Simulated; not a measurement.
# Cs2YCl6Na, r2SCAN: a self-consistent calculation at fixed positions

Program: an electronic-structure code (development build), plane waves with its own PAW datasets. The cell is disordered. It was generated, and needn't be a real material.

## Input

Lengths are in Å, energies in eV and positions fractional. Keys for the starting density, mixing and convergence are left out.

```yaml
crystal:
  lattice:
    - [6.095897, -0.08669, -0.97803]
    - [1.489418, 8.455753, -0.282584]
    - [0.427877, 0.421914, 6.810097]
  atoms:
    - { symbol: Cs, position: [0.463084, 0.433905, 0.39496] }
    - { symbol: Cs, position: [0.006654, 0.015385, 0.506538] }
    - { symbol: "Y", position: [0.978094, 0.544644, 0.752469] }
    - { symbol: Cl, position: [0.340494, 0.241256, 0.824733] }
    - { symbol: Cl, position: [0.479703, 0.540905, 0.896798] }
    - { symbol: Cl, position: [0.201309, 0.031935, 0.04009] }
    - { symbol: Cl, position: [0.757873, 0.250542, 0.85884] }
    - { symbol: Cl, position: [0.997489, 0.795011, 0.077152] }
    - { symbol: Cl, position: [0.587972, 0.101957, 0.123913] }
    - { symbol: Na, position: [0.567726, 0.869411, 0.818639] }
kpoints:
  mp_grid: { grid: [3, 2, 3], shift: [0.0, 0.0, 0.5] }
magnetization:
  spin_polarized: false
scf:
  occupations: { method: gaussian, width: 0.1892 }
  lower_state_search: "off"
hamiltonian:
  pseudopotentials: { kind: paw }
  xc: r2scan
basis:
  ecutwfc: 500
```

## Result

- Free energy: -23229.9955 eV per cell, -2322.9996 eV per atom (its zero depends on the PAW datasets)
- Energy extrapolated to zero smearing: -23229.9417 eV per cell
- Valence electrons: 80
- k-points at the start of the run: 10
- Spin: not polarised

Electrons near each atom are the smooth valence density's integral over a sphere (radii in Å: Cs 1.40, Y 1.40, Cl 1.28, Na 1.40). The spheres may overlap, only waves up to 11 Å⁻¹ are summed, and the values aren't ionic charges.

| Atom | Electrons |
|---|---|
| Cs 1 | 6.68 |
| Cs 2 | 6.68 |
| Y 3 | 8.51 |
| Cl 4 | 6.22 |
| Cl 5 | 6.20 |
| Cl 6 | 6.16 |
| Cl 7 | 6.20 |
| Cl 8 | 6.14 |
| Cl 9 | 6.23 |
| Na 10 | 8.14 |

Long-wave Fourier components of the smooth valence density, as the integral over the cell of the density times exp(-iG·r), in electrons:

| h k l | d, Å | Re | Im |
|---|---|---|---|
| 0 1 0 | 8.463 | 4.70 | -5.31 |
| 0 0 1 | 6.794 | 19.0 | 17.6 |
| 1 0 0 | 6.059 | -4.84 | 0.51 |
| 0 1 1 | 5.448 | 6.25 | -6.57 |
| 1 1 0 | 5.370 | 2.16 | 7.88 |
| 0 1 -1 | 5.160 | 6.39 | 8.98 |
| 1 0 -1 | 4.777 | -2.87 | 0.97 |
| 1 -1 0 | 4.577 | 4.43 | -7.43 |
| 1 1 -1 | 4.336 | -11.9 | 11.9 |
| 1 0 1 | 4.304 | -9.44 | -0.44 |
| 0 2 0 | 4.232 | 9.53 | -0.82 |
| 1 1 1 | 4.100 | 1.04 | -11.2 |
| 1 -1 -1 | 4.004 | -0.65 | 1.49 |
| 1 2 0 | 3.779 | -0.30 | -10.8 |

This state isn't known to be the ground state.
